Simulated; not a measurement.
# CrZrF6, PBE0: a self-consistent calculation at fixed positions

Program: an electronic-structure code (development build), plane waves with its own PAW datasets. The cell is a known structure type with other elements put in, then strained and with its atoms displaced. It was generated, and needn't be a real material.

## Input

Lengths are in Å, energies in eV and positions fractional. Keys for the starting density, mixing and convergence are left out.

```yaml
crystal:
  lattice:
    - [2.56125, 4.415396, 0.040346]
    - [-2.546371, 4.406806, 0.028693]
    - [0.005343, -2.905493, 4.518225]
  atoms:
    - { symbol: Cr, position: [0.050934, 0.92511, 0.953929] }
    - { symbol: Zr, position: [0.477891, 0.483043, 0.437544] }
    - { symbol: F, position: [0.204117, 0.582915, 0.736766] }
    - { symbol: F, position: [0.897659, 0.211379, 0.75117] }
    - { symbol: F, position: [0.724493, 0.912247, 0.803282] }
    - { symbol: F, position: [0.747489, 0.416752, 0.251918] }
    - { symbol: F, position: [0.105839, 0.790476, 0.281701] }
    - { symbol: F, position: [0.392886, 0.043968, 0.262823] }
kpoints:
  mp_grid: { grid: [3, 3, 2], shift: [0, 0, 0] }
magnetization:
  spin_polarized: false
scf:
  occupations: { method: cold, width: 0.1445 }
hamiltonian:
  pseudopotentials: { kind: paw }
  xc: pbe0
basis:
  ecutwfc: 420
```

## Result

The hybrid ran on the mesh above. Its free energy and density were then corrected to a 4×4×4 mesh, by adding the change that a PBE run showed between the two meshes.

- Free energy: -12413.3216 eV per cell, -1551.6652 eV per atom (its zero depends on the PAW datasets)
- Valence electrons: 68
- k-points at the start of the run: 10
- Spin: not polarised

Electrons near each atom are the smooth valence density's integral over a sphere (radii in Å: Cr 1.40, Zr 1.40, F 0.96). The spheres may overlap, only waves up to 11 Å⁻¹ are summed, and the values aren't ionic charges.

| Atom | Electrons |
|---|---|
| Cr 1 | 16.89 |
| Zr 2 | 10.29 |
| F 3 | 6.94 |
| F 4 | 6.80 |
| F 5 | 7.06 |
| F 6 | 6.81 |
| F 7 | 6.84 |
| F 8 | 6.79 |

Long-wave Fourier components of the smooth valence density, as its integral over the cell times exp(-iG·r), in electrons:

| h k l | d, Å | Re | Im |
|---|---|---|---|
| 0 0 1 | 4.541 | 3.12 | -0.02 |
| 1 0 0 | 4.224 | 8.57 | -2.11 |
| 0 1 0 | 4.204 | 5.69 | 5.64 |
| 1 1 -1 | 4.177 | 11.9 | -0.05 |
| 1 1 0 | 3.729 | 21.7 | 6.02 |
| 0 1 -1 | 3.697 | 17.3 | 0.66 |
| 1 0 -1 | 3.692 | 19.2 | -10.2 |
| 1 0 1 | 2.715 | 8.22 | 10.4 |
| 0 1 1 | 2.701 | 13.0 | 7.53 |
| 1 1 -2 | 2.675 | 10.3 | -6.12 |
| 1 -1 0 | 2.554 | -0.21 | -6.21 |
| 2 1 -1 | 2.552 | -0.81 | -0.88 |
| 1 2 -1 | 2.545 | -0.80 | 1.21 |
| 1 1 1 | 2.334 | -5.74 | 1.27 |

This state isn't known to be the ground state.
